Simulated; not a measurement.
# Tl3Pt3, PBEsol with spin-orbit coupling: a self-consistent calculation at fixed positions

Program: an electronic-structure code (development build), plane waves with its own PAW datasets. The cell is strained, with displaced atoms. It was generated, and needn't be a real material.

## Input

Lengths are in Å, energies in eV and positions fractional. Keys for the starting density, mixing and convergence are left out.

```yaml
crystal:
  lattice:
    - [2.598033, 4.663912, 0.055771]
    - [-2.735539, 4.743302, 0.061348]
    - [-0.004617, 0.055965, 4.540009]
  atoms:
    - { symbol: Tl, position: [0.502371, 0.506322, 0.013159] }
    - { symbol: Tl, position: [0.481063, 0.021584, 0.98703] }
    - { symbol: Tl, position: [0.980981, 0.464652, 0.967644] }
    - { symbol: Pt, position: [0.016566, 0.960275, 0.980168] }
    - { symbol: Pt, position: [0.371724, 0.315766, 0.506601] }
    - { symbol: Pt, position: [0.659741, 0.655268, 0.497367] }
kpoints:
  mp_grid: { grid: [4, 4, 4], shift: [0.5, 0.5, 0.5] }
magnetization:
  noncollinear: true
  spin_orbit: true
scf:
  occupations: { method: fermi_dirac }
hamiltonian:
  pseudopotentials: { kind: paw_fr }
  xc: pbesol
basis:
  ecutwfc: 420
```

## Result

- Free energy: -71238.7726 eV per cell, -11873.1288 eV per atom (its zero depends on the PAW datasets)
- Energy extrapolated to zero smearing: -71238.7210 eV per cell
- Valence electrons: 93
- k-points at the start of the run: 32
- Spin: spinor wavefunctions, with every site's spin moment under 0.01 μB

Electrons near each atom are the smooth valence density's integral over a sphere (radii in Å: Tl 1.40, Pt 1.40). The spheres may overlap, only waves up to 11 Å⁻¹ are summed, and the values aren't ionic charges.

| Atom | Electrons |
|---|---|
| Tl 1 | 11.97 |
| Tl 2 | 11.88 |
| Tl 3 | 11.90 |
| Pt 4 | 17.09 |
| Pt 5 | 17.02 |
| Pt 6 | 17.02 |

Long-wave Fourier components of the smooth valence density, as its integral over the cell times exp(-iG·r), in electrons:

| h k l | d, Å | Re | Im |
|---|---|---|---|
| 1 1 0 | 4.701 | -6.07 | -1.44 |
| 0 1 0 | 4.698 | -9.40 | -0.75 |
| 1 0 0 | 4.580 | -12.9 | 0.39 |
| 0 0 1 | 4.539 | 13.9 | 4.04 |
| 1 1 1 | 3.306 | 13.4 | -2.51 |
| 0 1 1 | 3.287 | 16.0 | 2.62 |
| 0 1 -1 | 3.242 | 14.5 | 0.51 |
| 1 0 1 | 3.241 | 18.7 | 0.14 |
| 1 1 -1 | 3.226 | 13.9 | 0.20 |
| 1 0 -1 | 3.207 | 17.4 | -5.17 |
| 1 2 0 | 2.737 | 21.7 | 10.3 |
| 2 1 0 | 2.668 | 22.7 | -3.23 |
| 1 -1 0 | 2.666 | 21.9 | -7.73 |
| 1 2 1 | 2.368 | -15.6 | 7.75 |

This state isn't known to be the ground state.
